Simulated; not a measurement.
# Mg4B8, PBEsol: a self-consistent calculation at fixed positions

Program: an electronic-structure code (development build), plane waves with its own PAW datasets. The cell is strained, with displaced atoms. It was generated, and needn't be a real material.

## Input

Lengths are in Å, energies in eV and positions fractional. Keys for the starting density, mixing and convergence are left out.

```yaml
crystal:
  lattice:
    - [3.048716, 5.318517, 0.032031]
    - [-3.138899, 5.370584, 0.051218]
    - [-0.010939, 0.027403, 3.494796]
  atoms:
    - { symbol: Mg, position: [0.003566, 0.984121, 0.016089] }
    - { symbol: Mg, position: [0.006112, 0.50135, 0.974313] }
    - { symbol: Mg, position: [0.522704, 0.977187, 0.985049] }
    - { symbol: Mg, position: [0.49134, 0.503989, 0.018882] }
    - { symbol: B, position: [0.156885, 0.190043, 0.491574] }
    - { symbol: B, position: [0.1467, 0.67009, 0.498693] }
    - { symbol: B, position: [0.675747, 0.145122, 0.521815] }
    - { symbol: B, position: [0.67143, 0.674338, 0.51925] }
    - { symbol: B, position: [0.351551, 0.318571, 0.542576] }
    - { symbol: B, position: [0.315323, 0.836033, 0.500326] }
    - { symbol: B, position: [0.830219, 0.329163, 0.483108] }
    - { symbol: B, position: [0.819898, 0.852091, 0.543194] }
kpoints:
  mp_grid: { grid: [4, 4, 5], shift: [0.0, 0.5, 0.0] }
magnetization:
  spin_polarized: false
scf:
  occupations: { method: fermi_dirac }
  lower_state_search: "off"
hamiltonian:
  pseudopotentials: { kind: paw }
  xc: pbesol
basis:
  ecutwfc: 420
```

## Result

- Free energy: -8869.9501 eV per cell, -739.1625 eV per atom (its zero depends on the PAW datasets)
- Energy extrapolated to zero smearing: -8869.9162 eV per cell
- Valence electrons: 64
- k-points at the start of the run: 40
- Spin: not polarised

Electrons near each atom are the smooth valence density's integral over a sphere (radii in Å: Mg 1.40, B 1.15). The spheres may overlap, only waves up to 11 Å⁻¹ are summed, and the values aren't ionic charges.

| Atom | Electrons |
|---|---|
| Mg 1 | 9.41 |
| Mg 2 | 9.41 |
| Mg 3 | 9.45 |
| Mg 4 | 9.29 |
| B 5 | 3.10 |
| B 6 | 3.15 |
| B 7 | 3.39 |
| B 8 | 3.07 |
| B 9 | 3.17 |
| B 10 | 3.01 |
| B 11 | 3.08 |
| B 12 | 3.50 |

Long-wave Fourier components of the smooth valence density, as its integral over the cell times exp(-iG·r), in electrons:

| h k l | d, Å | Re | Im |
|---|---|---|---|
| 0 1 0 | 5.394 | 0.52 | 2.23 |
| 1 1 0 | 5.343 | -0.34 | 2.00 |
| 1 0 0 | 5.316 | 0.45 | 0.73 |
| 0 0 1 | 3.494 | 16.2 | 1.44 |
| 1 2 0 | 3.110 | -0.06 | 0.58 |
| 1 -1 0 | 3.093 | 0.19 | 2.22 |
| 2 1 0 | 3.065 | -0.07 | -0.95 |
| 0 1 1 | 2.950 | -0.61 | 1.87 |
| 1 1 1 | 2.946 | -0.70 | -3.12 |
| 1 0 1 | 2.923 | -0.63 | 0.13 |
| 1 0 -1 | 2.917 | 0.24 | -0.37 |
| 0 1 -1 | 2.915 | -0.25 | 2.24 |
| 1 1 -1 | 2.904 | 1.02 | 4.46 |
| 0 2 0 | 2.697 | 21.8 | 3.00 |

This state isn't known to be the ground state.
